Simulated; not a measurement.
# Fe2N4C2, r2SCAN: a self-consistent calculation at fixed positions

Program: an electronic-structure code (development build), plane waves with its own PAW datasets. The cell is strained, with displaced atoms. It was generated, and needn't be a real material.

## Input

Lengths are in Å, energies in eV and positions fractional. Keys for the starting density, mixing and convergence are left out.

```yaml
crystal:
  lattice:
    - [1.596213, 2.817143, -0.011891]
    - [-1.649015, 2.847628, -0.011391]
    - [-0.001438, -0.038656, 9.279625]
  atoms:
    - { symbol: Fe, position: [0.98267, 0.014148, 0.493586] }
    - { symbol: Fe, position: [0.003342, 0.987138, 0.996624] }
    - { symbol: "N", position: [0.662564, 0.673725, 0.375227] }
    - { symbol: "N", position: [0.346552, 0.334289, 0.878145] }
    - { symbol: "N", position: [0.656313, 0.678209, 0.111643] }
    - { symbol: "N", position: [0.320653, 0.318712, 0.61941] }
    - { symbol: C, position: [0.660658, 0.67206, 0.254605] }
    - { symbol: C, position: [0.344893, 0.327139, 0.742766] }
kpoints:
  mp_grid: { grid: [6, 6, 2], shift: [0.0, 0.5, 0.5] }
magnetization:
  spin_polarized: false
scf:
  occupations: { method: fermi_dirac }
  lower_state_search: "off"
hamiltonian:
  pseudopotentials: { kind: paw }
  xc: r2scan
basis:
  ecutwfc: 500
```

## Result

- Free energy: -11010.1691 eV per cell, -1376.2711 eV per atom (its zero depends on the PAW datasets)
- Energy extrapolated to zero smearing: -11010.1418 eV per cell
- Valence electrons: 60
- k-points at the start of the run: 36
- Spin: not polarised

Electrons near each atom are the smooth valence density's integral over a sphere (radii in Å: Fe 1.40, N 1.02, C 1.06). The spheres may overlap, only waves up to 11 Å⁻¹ are summed, and the values aren't ionic charges.

| Atom | Electrons |
|---|---|
| Fe 1 | 15.46 |
| Fe 2 | 15.54 |
| N 3 | 5.61 |
| N 4 | 5.30 |
| N 5 | 5.17 |
| N 6 | 5.53 |
| C 7 | 5.32 |
| C 8 | 5.42 |

Long-wave Fourier components of the smooth valence density, as the integral over the cell of the density times exp(-iG·r), in electrons:

| h k l | d, Å | Re | Im |
|---|---|---|---|
| 0 0 1 | 9.279 | 0.00 | -0.17 |
| 0 0 2 | 4.640 | 22.5 | 1.62 |
| 0 0 3 | 3.093 | 1.09 | -0.81 |
| 0 1 0 | 2.838 | 14.2 | -0.06 |
| 1 1 0 | 2.832 | 13.3 | 0.78 |
| 1 0 0 | 2.793 | 13.0 | 0.86 |
| 0 1 -1 | 2.717 | -11.0 | 2.48 |
| 1 1 -1 | 2.715 | 11.1 | 0.85 |
| 0 1 1 | 2.712 | 10.8 | 1.88 |
| 1 1 1 | 2.702 | -10.0 | 0.28 |
| 1 0 -1 | 2.678 | -10.7 | -0.93 |
| 1 0 1 | 2.671 | 10.0 | -1.21 |
| 1 1 -2 | 2.426 | 21.1 | -1.17 |
| 0 1 -2 | 2.425 | 21.4 | -0.82 |

This state isn't known to be the ground state. Spin polarisation was switched off, and a magnetic state may lie much lower.
